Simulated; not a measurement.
# GeBr2, a composed functional: a self-consistent calculation at fixed positions

Program: an electronic-structure code (development build), plane waves with its own PAW datasets. The cell is a known structure type with other elements put in, then strained and with its atoms displaced. It was generated, and needn't be a real material.

## Input

Lengths are in Å, energies in eV and positions fractional. Keys for the starting density, mixing and convergence are left out.

```yaml
crystal:
  lattice:
    - [3.856463, 0.107011, -0.094021]
    - [-1.835557, 3.344239, 0.066553]
    - [-2.051727, 1.11613, 6.467659]
  atoms:
    - { symbol: Ge, position: [0.999884, 0.007031, 0.995403] }
    - { symbol: Br, position: [0.249552, 0.741665, 0.757061] }
    - { symbol: Br, position: [0.745909, 0.256152, 0.234374] }
kpoints:
  mp_grid: { grid: [5, 5, 3], shift: [0.5, 0.5, 0.5] }
magnetization:
  spin_polarized: false
scf:
  occupations: { method: fermi_dirac }
  lower_state_search: "off"
hamiltonian:
  pseudopotentials: { kind: paw }
  xc: { exchange: { b88: 0.71, rpw86: 0.29 }, correlation: pbe }
basis:
  ecutwfc: 420
```

## Result

- Free energy: -9915.8487 eV per cell, -3305.2829 eV per atom (its zero depends on the PAW datasets)
- Energy extrapolated to zero smearing: -9915.8487 eV per cell
- Valence electrons: 28
- k-points at the start of the run: 38
- Spin: not polarised

Electrons near each atom are the smooth valence density's integral over a sphere (radii in Å: Ge 1.40, Br 1.40). The spheres may overlap, only waves up to 11 Å⁻¹ are summed, and the values aren't ionic charges.

| Atom | Electrons |
|---|---|
| Ge 1 | 12.58 |
| Br 2 | 6.10 |
| Br 3 | 6.10 |

Long-wave Fourier components of the smooth valence density, as its integral over the cell times exp(-iG·r), in electrons:

| h k l | d, Å | Re | Im |
|---|---|---|---|
| 0 0 1 | 6.408 | 13.3 | 0.38 |
| 1 0 0 | 3.356 | 10.0 | 0.01 |
| 0 1 0 | 3.334 | 9.78 | -0.44 |
| 1 0 -1 | 3.269 | 3.41 | -0.20 |
| 1 -1 -1 | 3.251 | 9.87 | 0.15 |
| 0 1 1 | 3.214 | 3.50 | -0.37 |
| 0 0 2 | 3.204 | 3.62 | 0.23 |
| 1 -1 0 | 3.052 | 3.80 | 0.39 |
| 1 -1 -2 | 2.767 | 14.0 | -0.35 |
| 0 1 -1 | 2.755 | 13.9 | -0.76 |
| 1 0 1 | 2.745 | 13.9 | 0.47 |
| 1 0 -2 | 2.608 | 8.20 | -0.48 |
| 0 1 2 | 2.562 | 8.28 | 0.09 |
| 1 -1 1 | 2.434 | 7.93 | 0.60 |

This state isn't known to be the ground state.
